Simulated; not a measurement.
# SrVO3, PBE0: a self-consistent calculation at fixed positions

Program: an electronic-structure code (development build), plane waves with its own PAW datasets. The cell is strained, with displaced atoms. It was generated, and needn't be a real material.

## Input

Lengths are in Å, energies in eV and positions fractional. Keys for the starting density, mixing and convergence are left out.

```yaml
crystal:
  lattice:
    - [3.862185, -0.007064, -0.005713]
    - [-0.007064, 3.867993, -0.015927]
    - [-0.005713, -0.015927, 3.872417]
  atoms:
    - { symbol: Sr, position: [0.498563, 0.496352, 0.477994] }
    - { symbol: V, position: [0.991909, 0.001034, 0.994553] }
    - { symbol: O, position: [0.494248, 0.996873, 0.995421] }
    - { symbol: O, position: [0.99301, 0.50098, 0.004002] }
    - { symbol: O, position: [0.000486, 0.010246, 0.482981] }
kpoints:
  mp_grid: { grid: [3, 3, 3], shift: [0, 0, 0] }
magnetization:
  spin_polarized: false
scf:
  occupations: { method: fermi_dirac }
hamiltonian:
  pseudopotentials: { kind: paw }
  xc: pbe0
basis:
  ecutwfc: 420
```

## Result

The hybrid ran on the mesh above. Its free energy and density were then corrected to a 5×5×5 mesh, by adding the change that a PBE run showed between the two meshes.

- Free energy: -8165.7049 eV per cell, -1633.1410 eV per atom (its zero depends on the PAW datasets)
- Valence electrons: 41
- k-points at the start of the run: 14
- Spin: not polarised

Electrons near each atom are the smooth valence density's integral over a sphere (radii in Å: Sr 1.40, V 1.40, O 0.95). The spheres may overlap, only waves up to 11 Å⁻¹ are summed, and the values aren't ionic charges.

| Atom | Electrons |
|---|---|
| Sr 1 | 8.05 |
| V 2 | 13.33 |
| O 3 | 5.75 |
| O 4 | 5.76 |
| O 5 | 5.76 |

Long-wave Fourier components of the smooth valence density, as its integral over the cell times exp(-iG·r), in electrons:

| h k l | d, Å | Re | Im |
|---|---|---|---|
| 0 0 1 | 3.872 | 8.69 | -1.05 |
| 0 1 0 | 3.868 | 8.60 | -0.40 |
| 1 0 0 | 3.862 | 8.60 | 0.45 |
| 0 1 -1 | 2.748 | 7.53 | -0.17 |
| 1 0 -1 | 2.739 | 7.43 | 0.33 |
| 1 -1 0 | 2.738 | 7.43 | 0.36 |
| 1 0 1 | 2.731 | 7.38 | 0.61 |
| 1 1 0 | 2.728 | 7.41 | -0.21 |
| 0 1 1 | 2.725 | 7.31 | 1.02 |
| 1 -1 1 | 2.240 | -7.10 | -0.63 |
| 1 1 -1 | 2.239 | -7.07 | 0.68 |
| 1 -1 -1 | 2.232 | -7.11 | 0.54 |
| 1 1 1 | 2.222 | -7.07 | -0.48 |
| 0 0 2 | 1.936 | 16.0 | 1.57 |

This state isn't known to be the ground state.
